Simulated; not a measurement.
# Bi2Se2, PBE: a self-consistent calculation at fixed positions

Program: an electronic-structure code (development build), plane waves with its own PAW datasets. The cell is strained, with displaced atoms. It was generated, and needn't be a real material.

## Input

Lengths are in Å, energies in eV and positions fractional. Keys for the starting density, mixing and convergence are left out.

```yaml
crystal:
  lattice:
    - [-2.978939, -0.006002, 2.991753]
    - [3.004275, -0.001083, 3.017088]
    - [0.004919, 6.003567, -0.007086]
  atoms:
    - { symbol: Bi, position: [0.934082, 0.035765, 0.98588] }
    - { symbol: Bi, position: [0.544422, 0.500139, 0.529628] }
    - { symbol: Se, position: [0.972286, 0.021391, 0.549332] }
    - { symbol: Se, position: [0.442302, 0.496043, 0.010799] }
kpoints:
  mp_grid: { grid: [4, 4, 3], shift: [0.5, 0.5, 0.5] }
magnetization:
  spin_polarized: false
scf:
  occupations: { method: methfessel_paxton, width: 0.0267 }
  lower_state_search: "off"
hamiltonian:
  pseudopotentials: { kind: paw }
  xc: pbe
basis:
  ecutwfc: 420
```

## Result

- Free energy: -35731.3531 eV per cell, -8932.8383 eV per atom (its zero depends on the PAW datasets)
- Energy extrapolated to zero smearing: -35731.3531 eV per cell
- Valence electrons: 62
- k-points at the start of the run: 24
- Spin: not polarised

Electrons near each atom are the smooth valence density's integral over a sphere (radii in Å: Bi 1.40, Se 1.40). The spheres may overlap, only waves up to 11 Å⁻¹ are summed, and the values aren't ionic charges.

| Atom | Electrons |
|---|---|
| Bi 1 | 12.79 |
| Bi 2 | 12.77 |
| Se 3 | 15.06 |
| Se 4 | 14.97 |

Long-wave Fourier components of the smooth valence density, as its integral over the cell times exp(-iG·r), in electrons:

| h k l | d, Å | Re | Im |
|---|---|---|---|
| 0 0 1 | 6.003 | 0.84 | 6.77 |
| 0 1 0 | 4.258 | -0.45 | -4.38 |
| 1 0 0 | 4.222 | 0.13 | 4.72 |
| 0 1 -1 | 3.474 | -5.95 | -4.27 |
| 0 1 1 | 3.472 | -4.67 | 2.69 |
| 1 0 -1 | 3.458 | -3.69 | -8.36 |
| 1 0 1 | 3.449 | -7.05 | -1.51 |
| 1 1 0 | 3.004 | 36.3 | 3.87 |
| 0 0 2 | 3.002 | 34.7 | -9.27 |
| 1 -1 0 | 2.991 | 34.4 | 9.42 |
| 1 1 -1 | 2.689 | -0.41 | 2.28 |
| 1 1 1 | 2.684 | 0.31 | 10.9 |
| 1 -1 -1 | 2.679 | 0.07 | 2.30 |
| 1 -1 1 | 2.676 | -1.42 | 10.3 |

This state isn't known to be the ground state.
